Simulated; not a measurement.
# Ho2K2S4, PBE: a self-consistent calculation at fixed positions

Program: an electronic-structure code (development build), plane waves with its own PAW datasets. The cell is a known structure type with other elements put in, at an estimated volume. It was generated, and needn't be a real material.

## Input

Lengths are in Å, energies in eV and positions fractional. Keys for the starting density, mixing and convergence are left out.

```yaml
crystal:
  lattice:
    - [2.049611, 1.183343, 7.134972]
    - [-2.049611, 3.550028, 0.0]
    - [2.049611, 5.916713, -7.134972]
  atoms:
    - { symbol: Ho, position: [0.0, 0.5, 0.5] }
    - { symbol: Ho, position: [0.5, 0.5, 0.0] }
    - { symbol: K, position: [0.0, 0.0, 0.0] }
    - { symbol: K, position: [0.5, 0.0, 0.5] }
    - { symbol: S, position: [0.47236, 0.23618, 0.76382] }
    - { symbol: S, position: [0.97236, 0.23618, 0.26382] }
    - { symbol: S, position: [0.02764, 0.76382, 0.73618] }
    - { symbol: S, position: [0.52764, 0.76382, 0.23618] }
kpoints:
  mp_grid: { grid: [3, 5, 3], shift: [0.5, 0.0, 0.0] }
magnetization:
  spin_polarized: true
  magnetic_field: 68.74
scf:
  occupations: { method: fermi_dirac }
hamiltonian:
  pseudopotentials: { kind: paw }
  xc: pbe
basis:
  ecutwfc: 420
```

## Result

- Free energy: -29336.8765 eV per cell, -3667.1096 eV per atom (its zero depends on the PAW datasets)
- Energy extrapolated to zero smearing: -29336.8542 eV per cell
- Valence electrons: 84
- k-points at the start of the run: 23
- Spin: collinear
- Total spin moment of the cell: about 8.0 μB

Electrons near each atom are the smooth valence density's integral over a sphere (radii in Å: Ho 1.40, K 1.40, S 1.32). The spheres may overlap, only waves up to 11 Å⁻¹ are summed, and the values aren't ionic charges. The spin moments are the program's own, from other spheres that don't overlap.

| Atom | Electrons | Spin moment, μB |
|---|---|---|
| Ho 1 | 18.73 | 3.80 |
| Ho 2 | 18.73 | 3.80 |
| K 3 | 7.87 | 0.00 |
| K 4 | 7.87 | 0.00 |
| S 5 | 5.36 | 0.05 |
| S 6 | 5.36 | 0.05 |
| S 7 | 5.36 | 0.05 |
| S 8 | 5.36 | 0.05 |

Long-wave Fourier components of the smooth valence density, as its integral over the cell times exp(-iG·r), in electrons:

| h k l | d, Å | Re | Im |
|---|---|---|---|
| 1 0 -1 | 7.135 | -27.6 | 0.00 |
| 2 0 -2 | 3.567 | 29.4 | 0.00 |
| 1 0 1 | 3.502 | -16.8 | 0.00 |
| 0 1 0 | 3.502 | -16.8 | 0.00 |
| 0 1 2 | 3.502 | -16.8 | 0.00 |
| 0 0 2 | 3.369 | 27.3 | 0.00 |
| 1 -1 -1 | 3.369 | 27.3 | 0.00 |
| 1 1 1 | 3.369 | 27.3 | 0.00 |
| 2 0 0 | 2.958 | 46.5 | 0.00 |
| 1 1 -1 | 2.958 | 46.5 | 0.00 |
| 1 -1 -3 | 2.958 | 46.5 | 0.00 |
| 1 0 -3 | 2.733 | -12.1 | 0.00 |
| 2 1 0 | 2.733 | -12.1 | 0.00 |
| 2 -1 -2 | 2.733 | -12.1 | 0.00 |

This state isn't known to be the ground state. An open f shell has many self-consistent states, and a run often ends in a higher one.
